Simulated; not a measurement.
# Zr4C4, a composed functional: a self-consistent calculation at fixed positions

Program: an electronic-structure code (development build), plane waves with its own PAW datasets. The cell is strained, with displaced atoms. It was generated, and needn't be a real material.

## Input

Lengths are in Å, energies in eV and positions fractional. Keys for the starting density, mixing and convergence are left out.

```yaml
crystal:
  lattice:
    - [-4.659766, -0.039704, -0.014018]
    - [0.014018, 0.004341, 4.575182]
    - [2.376596, 4.629479, 2.298941]
  atoms:
    - { symbol: Zr, position: [0.988536, 0.913223, 0.072922] }
    - { symbol: Zr, position: [0.481608, 0.485894, 0.979031] }
    - { symbol: Zr, position: [0.767187, 0.7212, 0.517252] }
    - { symbol: Zr, position: [0.267823, 0.229688, 0.521481] }
    - { symbol: C, position: [0.763198, 0.272006, 0.514105] }
    - { symbol: C, position: [0.244135, 0.743367, 0.484602] }
    - { symbol: C, position: [0.038963, 0.508549, 0.973054] }
    - { symbol: C, position: [0.498101, 0.033486, 0.999011] }
kpoints:
  mp_grid: { grid: [4, 5, 4], shift: [0.0, 0.5, 0.5] }
magnetization:
  spin_polarized: false
scf:
  occupations: { method: fermi_dirac, width: 0.0484 }
  lower_state_search: "off"
hamiltonian:
  pseudopotentials: { kind: paw }
  xc: { exchange: rpw86, correlation: lda }
basis:
  ecutwfc: 420
```

## Result

- Free energy: -18110.3364 eV per cell, -2263.7920 eV per atom (its zero depends on the PAW datasets)
- Energy extrapolated to zero smearing: -18110.3338 eV per cell
- Valence electrons: 64
- k-points at the start of the run: 40
- Spin: not polarised

Electrons near each atom are the smooth valence density's integral over a sphere (radii in Å: Zr 1.40, C 1.06). The spheres may overlap, only waves up to 11 Å⁻¹ are summed, and the values aren't ionic charges.

| Atom | Electrons |
|---|---|
| Zr 1 | 10.72 |
| Zr 2 | 10.63 |
| Zr 3 | 10.59 |
| Zr 4 | 10.40 |
| C 5 | 3.94 |
| C 6 | 4.28 |
| C 7 | 4.10 |
| C 8 | 4.11 |

Long-wave Fourier components of the smooth valence density, as its integral over the cell times exp(-iG·r), in electrons:

| h k l | d, Å | Re | Im |
|---|---|---|---|
| 0 0 1 | 4.607 | -0.82 | -0.02 |
| 1 0 -1 | 4.187 | -1.35 | 2.89 |
| 1 0 0 | 4.129 | 0.29 | -1.19 |
| 0 1 1 | 4.101 | 1.95 | -2.17 |
| 0 1 0 | 4.095 | -2.20 | 2.93 |
| 1 -1 -1 | 3.274 | 0.32 | 1.60 |
| 1 1 0 | 3.255 | -1.21 | 5.61 |
| 1 -1 -2 | 2.686 | 11.7 | 1.42 |
| 1 1 -1 | 2.672 | 9.21 | 8.59 |
| 1 -1 0 | 2.652 | 10.9 | -5.10 |
| 1 1 1 | 2.645 | 11.5 | 2.70 |
| 1 0 -2 | 2.585 | -2.84 | 3.73 |
| 0 1 2 | 2.552 | -1.71 | -4.29 |
| 0 1 -1 | 2.548 | -2.10 | 4.32 |

This state isn't known to be the ground state.
